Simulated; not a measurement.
# Ru2O4Ni, PBE: a self-consistent calculation at fixed positions

Program: an electronic-structure code (development build), plane waves with its own PAW datasets. The cell is a crystal's, with a point defect. It was generated, and needn't be a real material.

## Input

Lengths are in Å, energies in eV and positions fractional. Keys for the starting density, mixing and convergence are left out.

```yaml
crystal:
  lattice:
    - [4.598407, 0.011622, -0.026426]
    - [0.011622, 4.557117, 0.030058]
    - [-0.018246, 0.020754, 3.133915]
  atoms:
    - { symbol: Ru, position: [0.993398, 0.011356, 0.00016], spin: 2, spin_axis: [0.95027, 0.29665, 0.09483] }
    - { symbol: Ru, position: [0.51327, 0.504757, 0.501124], spin: 2, spin_axis: [-0.98921, 0.14465, -0.02319] }
    - { symbol: O, position: [0.307404, 0.320223, 0.997986] }
    - { symbol: O, position: [0.204471, 0.800617, 0.502561] }
    - { symbol: O, position: [0.709247, 0.679192, 0.003871] }
    - { symbol: O, position: [0.805332, 0.210573, 0.529943] }
    - { symbol: Ni, position: [0.971662, 0.477515, 0.297296], spin: 2, spin_axis: [0.47682, 0.72552, 0.49625] }
kpoints:
  mp_grid: { grid: [4, 4, 6], shift: [0.0, 0.5, 0.0] }
magnetization:
  noncollinear: true
  spin_orbit: false
scf:
  occupations: { method: fermi_dirac }
hamiltonian:
  pseudopotentials: { kind: paw }
  xc: pbe
total_charge: 1
basis:
  ecutwfc: 420
```

## Result

- Free energy: -19875.9472 eV per cell, -2839.4210 eV per atom (its zero depends on the PAW datasets)
- Energy extrapolated to zero smearing: -19875.8709 eV per cell
- Valence electrons: 73
- k-points at the start of the run: 96
- Spin: spinor wavefunctions, with every site's spin moment under 0.01 μB

Electrons near each atom are the smooth valence density's integral over a sphere (radii in Å: Ru 1.40, O 0.95, Ni 1.38). The spheres may overlap, only waves up to 11 Å⁻¹ are summed, and the values aren't ionic charges.

| Atom | Electrons |
|---|---|
| Ru 1 | 15.60 |
| Ru 2 | 16.02 |
| O 3 | 5.70 |
| O 4 | 5.69 |
| O 5 | 5.81 |
| O 6 | 5.96 |
| Ni 7 | 19.88 |

Long-wave Fourier components of the smooth valence density, as its integral over the cell times exp(-iG·r), in electrons:

| h k l | d, Å | Re | Im |
|---|---|---|---|
| 1 0 0 | 4.598 | 15.5 | 4.37 |
| 0 1 0 | 4.557 | -17.0 | -2.83 |
| 1 1 0 | 3.245 | 9.34 | -6.16 |
| 1 -1 0 | 3.228 | 7.65 | -0.47 |
| 0 0 1 | 3.134 | -3.94 | -12.2 |
| 1 0 -1 | 2.603 | 6.42 | 10.8 |
| 0 1 1 | 2.598 | 13.6 | 11.6 |
| 1 0 1 | 2.575 | 9.57 | -12.2 |
| 0 1 -1 | 2.566 | 15.3 | -12.3 |
| 2 0 0 | 2.299 | 13.7 | 4.46 |
| 0 2 0 | 2.278 | 14.8 | 2.20 |
| 1 -1 -1 | 2.268 | 16.6 | -9.34 |
| 1 1 1 | 2.256 | -12.0 | 13.5 |
| 1 1 -1 | 2.253 | -5.05 | -8.84 |

This state isn't known to be the ground state.
